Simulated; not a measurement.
# Ba2YCl6Pb, r2SCAN: a self-consistent calculation at fixed positions

Program: an electronic-structure code (development build), plane waves with its own PAW datasets. The cell is a known structure type with other elements put in, at an estimated volume, with no exact symmetry. It was generated, and needn't be a real material.

## Input

Lengths are in Å, energies in eV and positions fractional. Keys for the starting density, mixing and convergence are left out.

```yaml
crystal:
  lattice:
    - [-0.00565858, 4.99030124, 5.00878093]
    - [5.00885704, -0.01339042, 5.01651277]
    - [4.99386221, 4.98303622, 0.00160543]
  atoms:
    - { symbol: Ba, position: [0.229836, 0.25491, 0.256097] }
    - { symbol: Ba, position: [0.760039, 0.750883, 0.765768] }
    - { symbol: "Y", position: [0.50064, 0.519859, 0.468187] }
    - { symbol: Cl, position: [0.757636, 0.263942, 0.245575] }
    - { symbol: Cl, position: [0.246968, 0.743149, 0.246889] }
    - { symbol: Cl, position: [0.24896, 0.740018, 0.765832] }
    - { symbol: Cl, position: [0.758278, 0.240001, 0.744352] }
    - { symbol: Cl, position: [0.275001, 0.252297, 0.731599] }
    - { symbol: Cl, position: [0.752491, 0.775729, 0.236328] }
    - { symbol: Pb, position: [0.014377, 0.026499, 0.959882] }
kpoints:
  mp_grid: { grid: [3, 3, 3], shift: [0.5, 0.0, 0.5] }
magnetization:
  spin_polarized: false
scf:
  occupations: { method: cold, width: 0.01 }
  lower_state_search: "off"
hamiltonian:
  pseudopotentials: { kind: paw }
  xc: r2scan
basis:
  ecutwfc: 500
```

## Result

- Free energy: -34223.5102 eV per cell, -3422.3510 eV per atom (its zero depends on the PAW datasets)
- Energy extrapolated to zero smearing: -34223.5102 eV per cell
- Valence electrons: 87
- k-points at the start of the run: 14
- Spin: not polarised

Electrons near each atom are the smooth valence density's integral over a sphere (radii in Å: Ba 1.40, Y 1.40, Cl 1.28, Pb 1.40). The spheres may overlap, only waves up to 11 Å⁻¹ are summed, and the values aren't ionic charges.

| Atom | Electrons |
|---|---|
| Ba 1 | 7.37 |
| Ba 2 | 7.37 |
| Y 3 | 9.38 |
| Cl 4 | 6.40 |
| Cl 5 | 6.41 |
| Cl 6 | 6.39 |
| Cl 7 | 6.41 |
| Cl 8 | 6.42 |
| Cl 9 | 6.36 |
| Pb 10 | 12.38 |

Long-wave Fourier components of the smooth valence density, as its integral over the cell times exp(-iG·r), in electrons:

| h k l | d, Å | Re | Im |
|---|---|---|---|
| 0 1 0 | 5.791 | 2.56 | -0.87 |
| 1 0 0 | 5.779 | 3.96 | -0.89 |
| 1 1 1 | 5.770 | 1.11 | -0.60 |
| 0 0 1 | 5.768 | 3.47 | 1.01 |
| 1 1 0 | 5.012 | 16.8 | -2.00 |
| 0 1 1 | 5.004 | 17.1 | 4.21 |
| 1 0 1 | 4.993 | 16.9 | 3.20 |
| 1 2 1 | 3.545 | 15.3 | 0.61 |
| 1 -1 0 | 3.542 | 15.1 | 2.58 |
| 0 1 -1 | 3.539 | 14.2 | -3.50 |
| 1 0 -1 | 3.538 | 14.7 | -2.20 |
| 2 1 1 | 3.535 | 15.1 | -0.43 |
| 1 1 2 | 3.527 | 14.6 | 3.06 |
| 1 2 0 | 3.025 | -0.71 | -1.59 |

This state isn't known to be the ground state.
